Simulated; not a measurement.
# Pb3La6, r2SCAN: a self-consistent calculation at fixed positions

Program: an electronic-structure code (development build), plane waves with its own PAW datasets. The cell is a known structure type with other elements put in, at an estimated volume. It was generated, and needn't be a real material.

## Input

Lengths are in Å, energies in eV and positions fractional. Keys for the starting density, mixing and convergence are left out.

```yaml
crystal:
  lattice:
    - [6.193147, 0.0, 0.0]
    - [-3.096573, 5.363428, 0.0]
    - [0.0, 0.0, 8.626813]
  atoms:
    - { symbol: Pb, position: [0.5, 0.5, 0.1667] }
    - { symbol: Pb, position: [0.0, 0.5, 0.83337] }
    - { symbol: Pb, position: [0.5, 0.0, 0.50003] }
    - { symbol: La, position: [0.8382, 0.1618, 0.1667] }
    - { symbol: La, position: [0.6764, 0.8382, 0.83337] }
    - { symbol: La, position: [0.8382, 0.6764, 0.50003] }
    - { symbol: La, position: [0.1618, 0.8382, 0.1667] }
    - { symbol: La, position: [0.3236, 0.1618, 0.83337] }
    - { symbol: La, position: [0.1618, 0.3236, 0.50003] }
kpoints:
  mp_grid: { grid: [4, 4, 2], shift: [0.0, 0.0, 0.0] }
magnetization:
  spin_polarized: false
scf:
  occupations: { method: fermi_dirac }
  lower_state_search: "off"
hamiltonian:
  pseudopotentials: { kind: paw }
  xc: r2scan
basis:
  ecutwfc: 500
```

## Result

- Free energy: -73355.6462 eV per cell, -8150.6274 eV per atom (its zero depends on the PAW datasets)
- Energy extrapolated to zero smearing: -73355.5074 eV per cell
- Valence electrons: 108
- k-points at the start of the run: 8
- Spin: not polarised

Electrons near each atom are the smooth valence density's integral over a sphere (radii in Å: Pb 1.40, La 1.40). The spheres may overlap, only waves up to 11 Å⁻¹ are summed, and the values aren't ionic charges.

| Atom | Electrons |
|---|---|
| Pb 1 | 12.18 |
| Pb 2 | 12.18 |
| Pb 3 | 12.18 |
| La 4 | 8.28 |
| La 5 | 8.28 |
| La 6 | 8.28 |
| La 7 | 8.28 |
| La 8 | 8.28 |
| La 9 | 8.28 |

Long-wave Fourier components of the smooth valence density, as its integral over the cell times exp(-iG·r), in electrons:

| h k l | d, Å | Re | Im |
|---|---|---|---|
| 1 0 0 | 5.363 | -2.01 | 0.00 |
| 1 -1 0 | 5.363 | -2.01 | 0.00 |
| 0 1 0 | 5.363 | -2.01 | 0.00 |
| 1 0 1 | 4.555 | 3.91 | 6.77 |
| 1 0 -1 | 4.555 | 3.91 | -6.77 |
| 1 -1 1 | 4.555 | 3.91 | -6.77 |
| 1 -1 -1 | 4.555 | 3.91 | 6.77 |
| 0 1 1 | 4.555 | -7.82 | 0.00 |
| 0 1 -1 | 4.555 | -7.82 | 0.00 |
| 1 0 2 | 3.361 | -3.93 | 6.81 |
| 1 0 -2 | 3.361 | -3.93 | -6.81 |
| 1 -1 2 | 3.361 | -3.93 | -6.80 |
| 1 -1 -2 | 3.361 | -3.93 | 6.80 |
| 0 1 2 | 3.361 | 7.86 | 0.00 |

This state isn't known to be the ground state.
